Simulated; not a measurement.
# Lu4As4Fe4, r2SCAN: a self-consistent calculation at fixed positions

Program: an electronic-structure code (development build), plane waves with its own PAW datasets. The cell is a known structure type with other elements put in, at an estimated volume. It was generated, and needn't be a real material.

## Input

Lengths are in Å, energies in eV and positions fractional. Keys for the starting density, mixing and convergence are left out.

```yaml
crystal:
  lattice:
    - [6.550752, 0.0, 0.0]
    - [0.0, 6.550752, 0.0]
    - [0.0, 0.0, 6.550752]
  atoms:
    - { symbol: Lu, position: [0.0, 0.0, 0.0] }
    - { symbol: Lu, position: [0.5, 0.0, 0.5] }
    - { symbol: Lu, position: [0.5, 0.5, 0.0] }
    - { symbol: Lu, position: [0.0, 0.5, 0.5] }
    - { symbol: As, position: [0.374, 0.374, 0.374] }
    - { symbol: As, position: [0.126, 0.626, 0.874] }
    - { symbol: As, position: [0.874, 0.126, 0.626] }
    - { symbol: As, position: [0.626, 0.874, 0.126] }
    - { symbol: Fe, position: [0.62, 0.62, 0.62] }
    - { symbol: Fe, position: [0.88, 0.38, 0.12] }
    - { symbol: Fe, position: [0.12, 0.88, 0.38] }
    - { symbol: Fe, position: [0.38, 0.12, 0.88] }
kpoints:
  mp_grid: { grid: [3, 3, 3], shift: [0.0, 0.0, 0.0] }
magnetization:
  spin_polarized: false
scf:
  occupations: { method: fermi_dirac }
  lower_state_search: "off"
hamiltonian:
  pseudopotentials: { kind: paw }
  xc: r2scan
basis:
  ecutwfc: 500
```

## Result

- Free energy: -96364.5490 eV per cell, -8030.3791 eV per atom (its zero depends on the PAW datasets)
- Energy extrapolated to zero smearing: -96364.0869 eV per cell
- Valence electrons: 224
- k-points at the start of the run: 4
- Spin: not polarised

Electrons near each atom are the smooth valence density's integral over a sphere (radii in Å: Lu 1.40, As 1.40, Fe 1.40). The spheres may overlap, only waves up to 11 Å⁻¹ are summed, and the values aren't ionic charges.

| Atom | Electrons |
|---|---|
| Lu 1 | 23.03 |
| Lu 2 | 23.03 |
| Lu 3 | 23.03 |
| Lu 4 | 23.03 |
| As 5 | 14.09 |
| As 6 | 14.09 |
| As 7 | 14.09 |
| As 8 | 14.09 |
| Fe 9 | 15.27 |
| Fe 10 | 15.27 |
| Fe 11 | 15.27 |
| Fe 12 | 15.27 |

Long-wave Fourier components of the smooth valence density, as its integral over the cell times exp(-iG·r), in electrons:

| h k l | d, Å | Re | Im |
|---|---|---|---|
| 0 1 1 | 4.632 | 0.00 | -2.37 |
| 0 1 -1 | 4.632 | 0.00 | -2.37 |
| 1 0 1 | 4.632 | 0.00 | -2.37 |
| 1 0 -1 | 4.632 | 0.00 | 2.37 |
| 1 1 0 | 4.632 | 0.00 | -2.37 |
| 1 -1 0 | 4.632 | 0.00 | -2.37 |
| 1 1 1 | 3.782 | 41.4 | 0.27 |
| 1 1 -1 | 3.782 | 41.4 | -0.27 |
| 1 -1 1 | 3.782 | 41.4 | -0.27 |
| 1 -1 -1 | 3.782 | 41.4 | 0.27 |
| 0 0 2 | 3.275 | 74.7 | 0.00 |
| 0 2 0 | 3.275 | 74.7 | 0.00 |
| 2 0 0 | 3.275 | 74.7 | 0.00 |
| 0 1 2 | 2.930 | 0.00 | 4.99 |

This state isn't known to be the ground state.
